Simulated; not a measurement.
# O4Os4K4, a composed functional: a self-consistent calculation at fixed positions

Program: an electronic-structure code (development build), plane waves with its own PAW datasets. The cell is a known structure type with other elements put in, then strained and with its atoms displaced. It was generated, and needn't be a real material.

## Input

Lengths are in Å, energies in eV and positions fractional. Keys for the starting density, mixing and convergence are left out.

```yaml
crystal:
  lattice:
    - [0.043968, -0.113684, 5.310349]
    - [4.841041, -4.922632, 2.798379]
    - [4.73032, 4.855878, -2.718502]
  atoms:
    - { symbol: O, position: [0.255761, 0.208834, 0.215218] }
    - { symbol: O, position: [0.537118, 0.191681, 0.782894] }
    - { symbol: O, position: [0.245766, 0.799799, 0.789673] }
    - { symbol: O, position: [0.978102, 0.78483, 0.205235] }
    - { symbol: Os, position: [0.39192, 0.20891, 0.499243] }
    - { symbol: Os, position: [0.396072, 0.506657, 0.796059] }
    - { symbol: Os, position: [0.108079, 0.782733, 0.501703] }
    - { symbol: Os, position: [0.117312, 0.498509, 0.210908] }
    - { symbol: K, position: [0.743938, 0.171236, 0.176614] }
    - { symbol: K, position: [0.105703, 0.172997, 0.827893] }
    - { symbol: K, position: [0.743104, 0.822255, 0.821217] }
    - { symbol: K, position: [0.432878, 0.823564, 0.184909] }
kpoints:
  mp_grid: { grid: [4, 3, 3], shift: [0.5, 0.0, 0.0] }
magnetization:
  spin_polarized: false
scf:
  occupations: { method: fermi_dirac }
  lower_state_search: "off"
hamiltonian:
  pseudopotentials: { kind: paw }
  xc: { exchange: { b88: 0.51, pbe: 0.49 }, correlation: pbesol }
basis:
  ecutwfc: 420
```

## Result

- Free energy: -54119.8136 eV per cell, -4509.9845 eV per atom (its zero depends on the PAW datasets)
- Energy extrapolated to zero smearing: -54119.6047 eV per cell
- Valence electrons: 124
- k-points at the start of the run: 18
- Spin: not polarised

Electrons near each atom are the smooth valence density's integral over a sphere (radii in Å: O 0.95, Os 1.40, K 1.40). The spheres may overlap, only waves up to 11 Å⁻¹ are summed, and the values aren't ionic charges.

| Atom | Electrons |
|---|---|
| O 1 | 5.74 |
| O 2 | 5.68 |
| O 3 | 5.71 |
| O 4 | 5.71 |
| Os 5 | 14.93 |
| Os 6 | 14.61 |
| Os 7 | 14.82 |
| Os 8 | 14.81 |
| K 9 | 7.92 |
| K 10 | 7.94 |
| K 11 | 7.94 |
| K 12 | 7.93 |

Long-wave Fourier components of the smooth valence density, as its integral over the cell times exp(-iG·r), in electrons:

| h k l | d, Å | Re | Im |
|---|---|---|---|
| 0 1 0 | 6.843 | -1.32 | 1.03 |
| 0 0 1 | 6.753 | -2.03 | -0.20 |
| 0 1 -1 | 4.829 | -4.80 | -0.90 |
| 0 1 1 | 4.785 | -6.44 | 1.08 |
| 1 1 -1 | 4.736 | -1.30 | -28.6 |
| 1 1 0 | 4.673 | -1.73 | 31.2 |
| 1 0 -1 | 4.609 | -0.12 | 29.7 |
| 1 0 0 | 4.569 | -2.01 | -33.2 |
| 1 2 -1 | 3.434 | 2.09 | -3.52 |
| 0 2 0 | 3.422 | -26.4 | -2.78 |
| 1 2 0 | 3.402 | -1.68 | 6.97 |
| 1 1 -2 | 3.386 | -1.05 | -3.62 |
| 0 0 2 | 3.376 | -27.3 | 0.79 |
| 1 0 -2 | 3.331 | 0.23 | 6.75 |

This state isn't known to be the ground state.
